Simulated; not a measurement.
# TaCuN2, LDA: a self-consistent calculation at fixed positions

Program: an electronic-structure code (development build), plane waves with its own PAW datasets. The cell is strained, with displaced atoms. It was generated, and needn't be a real material.

## Input

Lengths are in Å, energies in eV and positions fractional. Keys for the starting density, mixing and convergence are left out.

```yaml
crystal:
  lattice:
    - [3.163262, -0.017378, -0.020402]
    - [-1.59668, 2.824786, -0.020808]
    - [-0.027782, -1.943761, 5.995788]
  atoms:
    - { symbol: Ta, position: [0.513028, 0.992918, 0.485808] }
    - { symbol: Cu, position: [0.03351, 0.053145, 0.005179] }
    - { symbol: "N", position: [0.15269, 0.309071, 0.339038] }
    - { symbol: "N", position: [0.860127, 0.709963, 0.636123] }
kpoints:
  mp_grid: { grid: [7, 7, 3], shift: [0.0, 0.0, 0.5] }
magnetization:
  spin_polarized: false
scf:
  occupations: { method: fermi_dirac }
  lower_state_search: "off"
hamiltonian:
  pseudopotentials: { kind: paw }
  xc: lda
basis:
  ecutwfc: 420
```

## Result

- Free energy: -16986.4857 eV per cell, -4246.6214 eV per atom (its zero depends on the PAW datasets)
- Energy extrapolated to zero smearing: -16986.4840 eV per cell
- Valence electrons: 42
- k-points at the start of the run: 74
- Spin: not polarised

Electrons near each atom are the smooth valence density's integral over a sphere (radii in Å: Ta 1.40, Cu 1.40, N 1.02). The spheres may overlap, only waves up to 11 Å⁻¹ are summed, and the values aren't ionic charges.

| Atom | Electrons |
|---|---|
| Ta 1 | 12.00 |
| Cu 2 | 18.35 |
| N 3 | 5.13 |
| N 4 | 5.04 |

Long-wave Fourier components of the smooth valence density, as its integral over the cell times exp(-iG·r), in electrons:

| h k l | d, Å | Re | Im |
|---|---|---|---|
| 0 0 1 | 5.974 | 1.59 | -1.93 |
| 0 0 2 | 2.987 | 18.9 | -0.12 |
| 0 1 -1 | 2.791 | 13.6 | -4.76 |
| 1 -1 0 | 2.738 | 11.7 | 2.54 |
| 1 0 0 | 2.704 | 11.6 | -2.58 |
| 0 1 0 | 2.669 | 16.6 | -4.13 |
| 1 -1 1 | 2.647 | 21.1 | 1.21 |
| 1 0 -1 | 2.641 | 20.6 | -3.54 |
| 0 1 -2 | 2.408 | 12.9 | -3.08 |
| 1 -1 -1 | 2.357 | 11.8 | 1.30 |
| 1 0 1 | 2.318 | 11.6 | -3.23 |
| 1 0 -2 | 2.203 | 3.50 | 0.23 |
| 1 -1 2 | 2.192 | 3.39 | -0.34 |
| 0 1 1 | 2.191 | 4.55 | -4.97 |

This state isn't known to be the ground state.
